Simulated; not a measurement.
# SbRhMg, PBEsol: a self-consistent calculation at fixed positions

Program: an electronic-structure code (development build), plane waves with its own PAW datasets. The cell is a known structure type with other elements put in, then strained and with its atoms displaced. It was generated, and needn't be a real material.

## Input

Lengths are in Å, energies in eV and positions fractional. Keys for the starting density, mixing and convergence are left out.

```yaml
crystal:
  lattice:
    - [-0.031449, 3.210845, 3.177371]
    - [3.149916, -0.00481, 3.150731]
    - [3.100543, 3.134832, 0.044564]
  atoms:
    - { symbol: Sb, position: [0.960221, 0.022909, 0.001972] }
    - { symbol: Rh, position: [0.198116, 0.322519, 0.227563] }
    - { symbol: Mg, position: [0.471561, 0.435296, 0.53898] }
kpoints:
  mp_grid: { grid: [5, 5, 5], shift: [0.5, 0.0, 0.5] }
magnetization:
  spin_polarized: false
scf:
  occupations: { method: fermi_dirac }
  lower_state_search: "off"
hamiltonian:
  pseudopotentials: { kind: paw }
  xc: pbesol
basis:
  ecutwfc: 420
```

## Result

- Free energy: -14660.0218 eV per cell, -4886.6739 eV per atom (its zero depends on the PAW datasets)
- Energy extrapolated to zero smearing: -14659.9966 eV per cell
- Valence electrons: 42
- k-points at the start of the run: 63
- Spin: not polarised

Electrons near each atom are the smooth valence density's integral over a sphere (radii in Å: Sb 1.40, Rh 1.40, Mg 1.40). The spheres may overlap, only waves up to 11 Å⁻¹ are summed, and the values aren't ionic charges.

| Atom | Electrons |
|---|---|
| Sb 1 | 13.18 |
| Rh 2 | 16.41 |
| Mg 3 | 9.13 |

Long-wave Fourier components of the smooth valence density, as its integral over the cell times exp(-iG·r), in electrons:

| h k l | d, Å | Re | Im |
|---|---|---|---|
| 1 0 0 | 3.691 | 6.40 | -10.6 |
| 0 1 0 | 3.650 | -2.44 | -15.6 |
| 1 1 1 | 3.643 | 2.82 | 10.7 |
| 0 0 1 | 3.575 | 4.45 | -10.3 |
| 1 0 1 | 3.174 | 6.20 | -3.39 |
| 1 1 0 | 3.141 | 4.06 | 6.45 |
| 0 1 1 | 3.140 | 5.57 | 3.20 |
| 1 -1 0 | 2.261 | 17.9 | 6.75 |
| 2 1 1 | 2.258 | 19.1 | 7.92 |
| 1 2 1 | 2.228 | 18.1 | 0.52 |
| 1 0 -1 | 2.214 | 19.4 | 5.62 |
| 0 1 -1 | 2.208 | 17.7 | -1.45 |
| 1 1 2 | 2.204 | 20.1 | 2.26 |
| 2 0 1 | 1.935 | -5.14 | 6.36 |

This state isn't known to be the ground state.
